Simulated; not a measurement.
# Fe4O8H4, PBE +U: a self-consistent calculation at fixed positions

Program: an electronic-structure code (development build), plane waves with its own PAW datasets. The cell is a known structure type with other elements put in, at an estimated volume. It was generated, and needn't be a real material.

## Input

Lengths are in Å, energies in eV and positions fractional. Keys for the starting density, mixing and convergence are left out.

```yaml
crystal:
  lattice:
    - [9.11783841, 0.0, 0.0]
    - [0.0, 2.76886841, 0.0]
    - [0.0, 0.0, 4.20666429]
  atoms:
    - { symbol: Fe, position: [0.35544, 0.25, 0.5517], spin: 4.0 }
    - { symbol: Fe, position: [0.14456, 0.75, 0.0517], spin: 4.0 }
    - { symbol: Fe, position: [0.85544, 0.25, 0.9483], spin: 4.0 }
    - { symbol: Fe, position: [0.64456, 0.75, 0.4483], spin: 4.0 }
    - { symbol: O, position: [0.1953, 0.25, 0.3014] }
    - { symbol: O, position: [0.3047, 0.75, 0.8014] }
    - { symbol: O, position: [0.6953, 0.25, 0.1986] }
    - { symbol: O, position: [0.8047, 0.75, 0.6986] }
    - { symbol: O, position: [0.4447, 0.75, 0.303] }
    - { symbol: O, position: [0.0553, 0.25, 0.803] }
    - { symbol: O, position: [0.9447, 0.75, 0.197] }
    - { symbol: O, position: [0.5553, 0.25, 0.697] }
    - { symbol: H, position: [0.423222, 0.75, 0.093367] }
    - { symbol: H, position: [0.076778, 0.25, 0.593367] }
    - { symbol: H, position: [0.923222, 0.75, 0.406633] }
    - { symbol: H, position: [0.576778, 0.25, 0.906633] }
kpoints:
  mp_grid: { grid: [2, 6, 4], shift: [0.5, 0.0, 0.0] }
magnetization:
  spin_polarized: true
scf:
  occupations: { method: fermi_dirac }
hamiltonian:
  pseudopotentials: { kind: paw }
  xc: pbe
  hubbard:
    projectors: all-electron-ortho-atomic
    sites: [{ species: Fe, l: d, u_eff: 2.18 }]
basis:
  ecutwfc: 420
```

## Result

- Free energy: -22514.4099 eV per cell, -1407.1506 eV per atom (its zero depends on the PAW datasets)
- Energy extrapolated to zero smearing: -22514.4074 eV per cell
- Valence electrons: 116
- k-points at the start of the run: 24 (the crystal's symmetry wasn't imposed)
- Spin: collinear
- Total spin moment of the cell: about 0.0 μB

Electrons near each atom are the smooth valence density's integral over a sphere (radii in Å: Fe 1.40, O 0.95, H 0.66). The spheres may overlap, only waves up to 11 Å⁻¹ are summed, and the values aren't ionic charges. The spin moments are the program's own, from other spheres that don't overlap.

| Atom | Electrons | Spin moment, μB |
|---|---|---|
| Fe 1 | 17.72 | 0.79 |
| Fe 2 | 17.72 | -0.79 |
| Fe 3 | 17.72 | 0.79 |
| Fe 4 | 17.72 | -0.79 |
| O 5 | 5.89 | 0.03 |
| O 6 | 5.89 | -0.03 |
| O 7 | 5.89 | 0.03 |
| O 8 | 5.89 | -0.03 |
| O 9 | 6.06 | 0.00 |
| O 10 | 6.06 | 0.00 |
| O 11 | 6.06 | 0.00 |
| O 12 | 6.06 | 0.00 |
| H 13 | 1.27 | 0.00 |
| H 14 | 1.27 | 0.00 |
| H 15 | 1.27 | 0.00 |
| H 16 | 1.27 | 0.00 |

Long-wave Fourier components of the smooth valence density, as its integral over the cell times exp(-iG·r), in electrons:

| h k l | d, Å | Re | Im |
|---|---|---|---|
| 2 0 0 | 4.559 | -11.7 | 0.00 |
| 1 0 1 | 3.820 | 31.8 | 0.00 |
| 1 0 -1 | 3.820 | 31.8 | 0.00 |
| 2 0 1 | 3.092 | -13.2 | 0.00 |
| 2 0 -1 | 3.092 | 13.2 | 0.00 |
| 3 0 1 | 2.464 | -28.2 | 0.00 |
| 3 0 -1 | 2.464 | -28.2 | 0.00 |
| 2 1 0 | 2.367 | 17.3 | 0.00 |
| 2 -1 0 | 2.367 | -17.3 | 0.00 |
| 0 1 1 | 2.313 | 13.1 | 0.00 |
| 0 1 -1 | 2.313 | -13.1 | 0.00 |
| 4 0 0 | 2.280 | -28.7 | 0.00 |
| 1 1 1 | 2.242 | 31.0 | 0.00 |
| 1 1 -1 | 2.242 | 31.0 | 0.00 |

This state isn't known to be the ground state.
